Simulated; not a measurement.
# IrMn3N, PBE0: a self-consistent calculation at fixed positions

Program: an electronic-structure code (development build), plane waves with its own PAW datasets. The cell matches entry 1009040 of the Crystallography Open Database, at 0.988 times its volume per atom.

## Input

Lengths are in Å, energies in eV and positions fractional. Keys for the starting density, mixing and convergence are left out.

```yaml
crystal:
  lattice:
    - [3.897688, 0.0, 0.0]
    - [0.0, 3.897688, 0.0]
    - [0.0, 0.0, 3.897688]
  atoms:
    - { symbol: Ir, position: [0.0, 0.0, 0.0], spin: 1.0 }
    - { symbol: Mn, position: [0.0, 0.5, 0.5], spin: 4.5 }
    - { symbol: Mn, position: [0.5, 0.0, 0.5], spin: 4.5 }
    - { symbol: Mn, position: [0.5, 0.5, 0.0], spin: 4.5 }
    - { symbol: "N", position: [0.5, 0.5, 0.5] }
kpoints:
  mp_grid: { grid: [5, 5, 5], shift: [0, 0, 0] }
magnetization:
  spin_polarized: true
scf:
  occupations: { method: fermi_dirac, width: 0.0724 }
hamiltonian:
  pseudopotentials: { kind: paw }
  xc: pbe0
basis:
  ecutwfc: 420
```

## Result

- Free energy: -24014.2096 eV per cell, -4802.8419 eV per atom (its zero depends on the PAW datasets)
- Energy extrapolated to zero smearing: -24014.2083 eV per cell
- Valence electrons: 67
- k-points at the start of the run: 10
- Spin: collinear
- Total spin moment of the cell: about 4.0 μB

Electrons near each atom are the smooth valence density's integral over a sphere (radii in Å: Ir 1.40, Mn 1.40, N 1.02). The spheres may overlap, only waves up to 11 Å⁻¹ are summed, and the values aren't ionic charges. The spin moments are the program's own, from other spheres that don't overlap.

| Atom | Electrons | Spin moment, μB |
|---|---|---|
| Ir 1 | 16.11 | 0.17 |
| Mn 2 | 14.93 | -3.34 |
| Mn 3 | 14.92 | 3.36 |
| Mn 4 | 14.92 | 3.36 |
| N 5 | 5.28 | -0.04 |

Long-wave Fourier components of the smooth valence density, as its integral over the cell times exp(-iG·r), in electrons:

| h k l | d, Å | Re | Im |
|---|---|---|---|
| 0 0 1 | 3.898 | -3.41 | 0.00 |
| 0 1 0 | 3.898 | -3.41 | 0.00 |
| 1 0 0 | 3.898 | -3.41 | 0.00 |
| 0 1 1 | 2.756 | 2.48 | 0.00 |
| 0 1 -1 | 2.756 | 2.48 | 0.00 |
| 1 0 1 | 2.756 | 2.49 | 0.00 |
| 1 0 -1 | 2.756 | 2.49 | 0.00 |
| 1 1 0 | 2.756 | 2.49 | 0.00 |
| 1 -1 0 | 2.756 | 2.49 | 0.00 |
| 1 1 1 | 2.250 | 29.4 | 0.00 |
| 1 1 -1 | 2.250 | 29.4 | 0.00 |
| 1 -1 1 | 2.250 | 29.4 | 0.00 |
| 1 -1 -1 | 2.250 | 29.4 | 0.00 |
| 0 0 2 | 1.949 | 29.4 | 0.00 |

This state isn't known to be the ground state.
